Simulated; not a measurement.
# NC, r2SCAN: a self-consistent calculation at fixed positions

Program: an electronic-structure code (development build), plane waves with its own PAW datasets. The system is an isolated atom, molecule or cluster in a periodic box.

## Input

Lengths are in Å, energies in eV and positions fractional. Keys for the starting density, mixing and convergence are left out.

```yaml
crystal:
  lattice:
    - [8.930799, 0.0, 0.0]
    - [0.0, 12.796708, 0.0]
    - [0.0, 0.0, 9.295603]
  atoms:
    - { symbol: "N", position: [0.322376, 0.145965, 0.372898] }
    - { symbol: C, position: [0.304525, 0.02537, 0.403435] }
kpoints:
  mp_grid: { grid: [1, 1, 1], shift: [0.0, 0.0, 0.0] }
magnetization:
  spin_polarized: false
scf:
  occupations: { method: cold, width: 0.0378 }
  lower_state_search: "off"
hamiltonian:
  pseudopotentials: { kind: paw }
  xc: r2scan
basis:
  ecutwfc: 500
```

## Result

- Free energy: -627.5377 eV per cell, -313.7688 eV per atom (its zero depends on the PAW datasets)
- Energy extrapolated to zero smearing: -627.5333 eV per cell
- Valence electrons: 9
- k-points at the start of the run: 1
- Spin: not polarised

Electrons near each atom are the smooth valence density's integral over a sphere (radii in Å: N 1.02, C 1.06). The spheres may overlap, only waves up to 11 Å⁻¹ are summed, and the values aren't ionic charges.

| Atom | Electrons |
|---|---|
| N 1 | 4.38 |
| C 2 | 3.20 |

Long-wave Fourier components of the smooth valence density, as its integral over the cell times exp(-iG·r), in electrons:

| h k l | d, Å | Re | Im |
|---|---|---|---|
| 0 1 0 | 12.797 | 6.70 | -4.49 |
| 0 0 1 | 9.296 | -6.38 | -5.54 |
| 1 0 0 | 8.931 | -3.33 | -7.74 |
| 0 1 1 | 7.521 | -7.83 | -0.98 |
| 0 1 -1 | 7.521 | -1.86 | 7.03 |
| 1 1 0 | 7.324 | -6.22 | -3.98 |
| 1 -1 0 | 7.324 | 1.43 | -7.61 |
| 1 0 1 | 6.440 | -2.43 | 7.59 |
| 1 0 -1 | 6.440 | 7.10 | 3.41 |
| 0 2 0 | 6.398 | 1.96 | -5.35 |
| 1 1 1 | 5.753 | 2.05 | 6.98 |
| 1 1 -1 | 5.753 | 6.55 | -1.03 |
| 1 -1 1 | 5.753 | -5.55 | 4.33 |
| 1 -1 -1 | 5.753 | 3.81 | 6.50 |

This state isn't known to be the ground state.
